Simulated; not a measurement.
# Cd2Br2O2, r2SCAN: a self-consistent calculation at fixed positions

Program: an electronic-structure code (development build), plane waves with its own PAW datasets. The cell is a known structure type with other elements put in, at an estimated volume. It was generated, and needn't be a real material.

## Input

Lengths are in Å, energies in eV and positions fractional. Keys for the starting density, mixing and convergence are left out.

```yaml
crystal:
  lattice:
    - [3.883652, 0.0, 0.0]
    - [0.0, 3.883652, 0.0]
    - [0.0, 0.0, 7.455207]
  atoms:
    - { symbol: Cd, position: [0.0, 0.5, 0.1789] }
    - { symbol: Cd, position: [0.5, 0.0, 0.8211] }
    - { symbol: Br, position: [0.0, 0.5, 0.6183] }
    - { symbol: Br, position: [0.5, 0.0, 0.3817] }
    - { symbol: O, position: [0.0, 0.0, 0.0] }
    - { symbol: O, position: [0.5, 0.5, 0.0] }
kpoints:
  mp_grid: { grid: [5, 5, 3], shift: [0.5, 0.5, 0.5] }
magnetization:
  spin_polarized: false
scf:
  occupations: { method: fermi_dirac }
  lower_state_search: "off"
hamiltonian:
  pseudopotentials: { kind: paw }
  xc: r2scan
total_charge: 1
basis:
  ecutwfc: 500
```

## Result

- Free energy: -23263.1712 eV per cell, -3877.1952 eV per atom (its zero depends on the PAW datasets)
- Energy extrapolated to zero smearing: -23263.0013 eV per cell
- Valence electrons: 65
- k-points at the start of the run: 12
- Spin: not polarised

Electrons near each atom are the smooth valence density's integral over a sphere (radii in Å: Cd 1.40, Br 1.40, O 0.95). The spheres may overlap, only waves up to 11 Å⁻¹ are summed, and the values aren't ionic charges.

| Atom | Electrons |
|---|---|
| Cd 1 | 18.40 |
| Cd 2 | 18.40 |
| Br 3 | 5.83 |
| Br 4 | 5.83 |
| O 5 | 5.37 |
| O 6 | 5.37 |

Long-wave Fourier components of the smooth valence density, as its integral over the cell times exp(-iG·r), in electrons:

| h k l | d, Å | Re | Im |
|---|---|---|---|
| 0 0 1 | 7.455 | 18.6 | 0.00 |
| 0 0 2 | 3.728 | -8.39 | 0.00 |
| 0 1 1 | 3.444 | 0.00 | 21.5 |
| 0 1 -1 | 3.444 | 0.00 | -21.5 |
| 1 0 1 | 3.444 | 0.00 | -21.5 |
| 1 0 -1 | 3.444 | 0.00 | 21.5 |
| 1 1 0 | 2.746 | -21.6 | 0.00 |
| 1 -1 0 | 2.746 | -21.6 | 0.00 |
| 0 1 2 | 2.689 | 0.00 | 23.8 |
| 0 1 -2 | 2.689 | 0.00 | -23.8 |
| 1 0 2 | 2.689 | 0.00 | -23.8 |
| 1 0 -2 | 2.689 | 0.00 | 23.8 |
| 1 1 1 | 2.577 | 0.34 | 0.00 |
| 1 1 -1 | 2.577 | 0.34 | 0.00 |

This state isn't known to be the ground state.
